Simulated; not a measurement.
# Au, r2SCAN: a self-consistent calculation at fixed positions

Program: an electronic-structure code (development build), plane waves with its own PAW datasets. The cell is a known structure type with other elements put in, at an estimated volume. It was generated, and needn't be a real material.

## Input

Lengths are in Å, energies in eV and positions fractional. Keys for the starting density, mixing and convergence are left out.

```yaml
crystal:
  lattice:
    - [0.0, 2.071987, 2.071987]
    - [2.071987, 0.0, 2.071987]
    - [2.071987, 2.071987, 0.0]
  atoms:
    - { symbol: Au, position: [0.0, 0.0, 0.0] }
kpoints:
  mp_grid: { grid: [7, 7, 7], shift: [0.0, 0.0, 0.0] }
magnetization:
  spin_polarized: false
scf:
  occupations: { method: fermi_dirac, width: 0.0974 }
  lower_state_search: "off"
hamiltonian:
  pseudopotentials: { kind: paw }
  xc: r2scan
basis:
  ecutwfc: 500
```

## Result

- Free energy: -13163.5640 eV per cell, -13163.5640 eV per atom (its zero depends on the PAW datasets)
- Energy extrapolated to zero smearing: -13163.5627 eV per cell
- Valence electrons: 19
- k-points at the start of the run: 20
- Spin: not polarised

Electrons near each atom are the smooth valence density's integral over a sphere (radii in Å: Au 1.40). The spheres may overlap, only waves up to 11 Å⁻¹ are summed, and the values aren't ionic charges.

| Atom | Electrons |
|---|---|
| Au 1 | 17.84 |

Long-wave Fourier components of the smooth valence density, as its integral over the cell times exp(-iG·r), in electrons:

| h k l | d, Å | Re | Im |
|---|---|---|---|
| 0 0 1 | 2.393 | 9.22 | 0.00 |
| 0 1 0 | 2.393 | 9.22 | 0.00 |
| 1 0 0 | 2.393 | 9.22 | 0.00 |
| 1 1 1 | 2.393 | 9.22 | 0.00 |
| 0 1 1 | 2.072 | 7.51 | 0.00 |
| 1 0 1 | 2.072 | 7.51 | 0.00 |
| 1 1 0 | 2.072 | 7.51 | 0.00 |
| 0 1 -1 | 1.465 | 3.55 | 0.00 |
| 1 0 -1 | 1.465 | 3.55 | 0.00 |
| 1 1 2 | 1.465 | 3.55 | 0.00 |
| 1 2 1 | 1.465 | 3.55 | 0.00 |
| 1 -1 0 | 1.465 | 3.55 | 0.00 |
| 2 1 1 | 1.465 | 3.55 | 0.00 |
| 1 1 -1 | 1.250 | 2.02 | 0.00 |

This state isn't known to be the ground state.
